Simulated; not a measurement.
# Te2Rh2Ge, LDA: a self-consistent calculation at fixed positions

Program: an electronic-structure code (development build), plane waves with its own PAW datasets. The cell is a crystal's, with a point defect. It was generated, and needn't be a real material.

## Input

Lengths are in Å, energies in eV and positions fractional. Keys for the starting density, mixing and convergence are left out.

```yaml
crystal:
  lattice:
    - [2.122434, 3.72159, -0.026435]
    - [-2.176588, 3.752856, -0.00319]
    - [-0.032974, -0.024263, 6.071269]
  atoms:
    - { symbol: Te, position: [0.303498, 0.406047, 0.242092] }
    - { symbol: Te, position: [0.714639, 0.632844, 0.765344] }
    - { symbol: Rh, position: [0.019772, 0.004596, 0.002485] }
    - { symbol: Rh, position: [0.950451, 0.985441, 0.538652] }
    - { symbol: Ge, position: [0.317302, 0.249391, 0.843438] }
kpoints:
  mp_grid: { grid: [5, 5, 3], shift: [0.0, 0.0, 0.0] }
magnetization:
  spin_polarized: false
scf:
  occupations: { method: tetrahedron }
  lower_state_search: "off"
hamiltonian:
  pseudopotentials: { kind: paw }
  xc: lda
basis:
  ecutwfc: 420
```

## Result

- Free energy: -30423.9871 eV per cell, -6084.7974 eV per atom (its zero depends on the PAW datasets)
- Valence electrons: 80
- k-points at the start of the run: 38
- Spin: not polarised

Electrons near each atom are the smooth valence density's integral over a sphere (radii in Å: Te 1.40, Rh 1.40, Ge 1.40). The spheres may overlap, only waves up to 11 Å⁻¹ are summed, and the values aren't ionic charges.

| Atom | Electrons |
|---|---|
| Te 1 | 14.16 |
| Te 2 | 14.44 |
| Rh 3 | 16.46 |
| Rh 4 | 16.15 |
| Ge 5 | 13.78 |

Long-wave Fourier components of the smooth valence density, as its integral over the cell times exp(-iG·r), in electrons:

| h k l | d, Å | Re | Im |
|---|---|---|---|
| 0 0 1 | 6.071 | 9.34 | 13.7 |
| 0 1 0 | 3.750 | 8.47 | -7.99 |
| 1 1 0 | 3.737 | 4.91 | 9.04 |
| 1 0 0 | 3.703 | 13.8 | -7.21 |
| 0 1 1 | 3.198 | -5.31 | -2.28 |
| 1 1 -1 | 3.194 | -17.6 | 4.28 |
| 0 1 -1 | 3.183 | 4.01 | -10.6 |
| 1 0 -1 | 3.180 | 10.2 | -9.49 |
| 1 1 1 | 3.171 | 8.31 | -12.5 |
| 1 0 1 | 3.143 | -13.7 | -9.19 |
| 0 0 2 | 3.035 | -2.02 | 4.46 |
| 0 1 2 | 2.366 | 33.3 | -2.11 |
| 1 1 -2 | 2.365 | 23.8 | 10.7 |
| 1 0 -2 | 2.363 | 14.6 | 11.2 |

This state isn't known to be the ground state.
